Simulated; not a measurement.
# Ni2F4, r2SCAN: a self-consistent calculation at fixed positions

Program: an electronic-structure code (development build), plane waves with its own PAW datasets. The cell is a known structure type with other elements put in, at an estimated volume. It was generated, and needn't be a real material.

## Input

Lengths are in Å, energies in eV and positions fractional. Keys for the starting density, mixing and convergence are left out.

```yaml
crystal:
  lattice:
    - [4.61919527, 0.0, 0.0]
    - [0.0, 4.61919527, 0.0]
    - [0.0, 0.0, 3.03643576]
  atoms:
    - { symbol: Ni, position: [0.0, 0.0, 0.0], spin: 2.0 }
    - { symbol: Ni, position: [0.5, 0.5, 0.5], spin: -2.0 }
    - { symbol: F, position: [0.304, 0.304, 0.0] }
    - { symbol: F, position: [0.696, 0.696, 0.0] }
    - { symbol: F, position: [0.804, 0.196, 0.5] }
    - { symbol: F, position: [0.196, 0.804, 0.5] }
kpoints:
  mp_grid: { grid: [4, 4, 6], shift: [0.0, 0.0, 0.0] }
magnetization:
  spin_polarized: true
scf:
  occupations: { method: fermi_dirac }
hamiltonian:
  pseudopotentials: { kind: paw }
  xc: r2scan
basis:
  ecutwfc: 500
```

## Result

- Free energy: -14931.5231 eV per cell, -2488.5872 eV per atom (its zero depends on the PAW datasets)
- Energy extrapolated to zero smearing: -14931.5231 eV per cell
- Valence electrons: 64
- k-points at the start of the run: 28
- Spin: collinear
- Total spin moment of the cell: about 0.0 μB

Electrons near each atom are the smooth valence density's integral over a sphere (radii in Å: Ni 1.38, F 0.96). The spheres may overlap, only waves up to 11 Å⁻¹ are summed, and the values aren't ionic charges. The spin moments are the program's own, from other spheres that don't overlap.

| Atom | Electrons | Spin moment, μB |
|---|---|---|
| Ni 1 | 17.70 | 1.70 |
| Ni 2 | 17.70 | -1.70 |
| F 3 | 6.77 | -0.04 |
| F 4 | 6.77 | -0.04 |
| F 5 | 6.77 | 0.04 |
| F 6 | 6.77 | 0.04 |

Long-wave Fourier components of the smooth valence density, as its integral over the cell times exp(-iG·r), in electrons:

| h k l | d, Å | Re | Im |
|---|---|---|---|
| 1 1 0 | 3.266 | 30.3 | 0.00 |
| 1 -1 0 | 3.266 | 30.3 | 0.00 |
| 0 1 1 | 2.537 | 18.1 | 0.00 |
| 0 1 -1 | 2.537 | 18.1 | 0.00 |
| 1 0 1 | 2.537 | 18.1 | 0.00 |
| 1 0 -1 | 2.537 | 18.1 | 0.00 |
| 0 2 0 | 2.310 | 9.07 | 0.00 |
| 2 0 0 | 2.310 | 9.07 | 0.00 |
| 1 1 1 | 2.224 | -15.8 | 0.00 |
| 1 1 -1 | 2.224 | -15.8 | 0.00 |
| 1 -1 1 | 2.224 | 15.8 | 0.00 |
| 1 -1 -1 | 2.224 | 15.8 | 0.00 |
| 1 2 0 | 2.066 | 9.82 | 0.00 |
| 1 -2 0 | 2.066 | -9.82 | 0.00 |

This state isn't known to be the ground state.
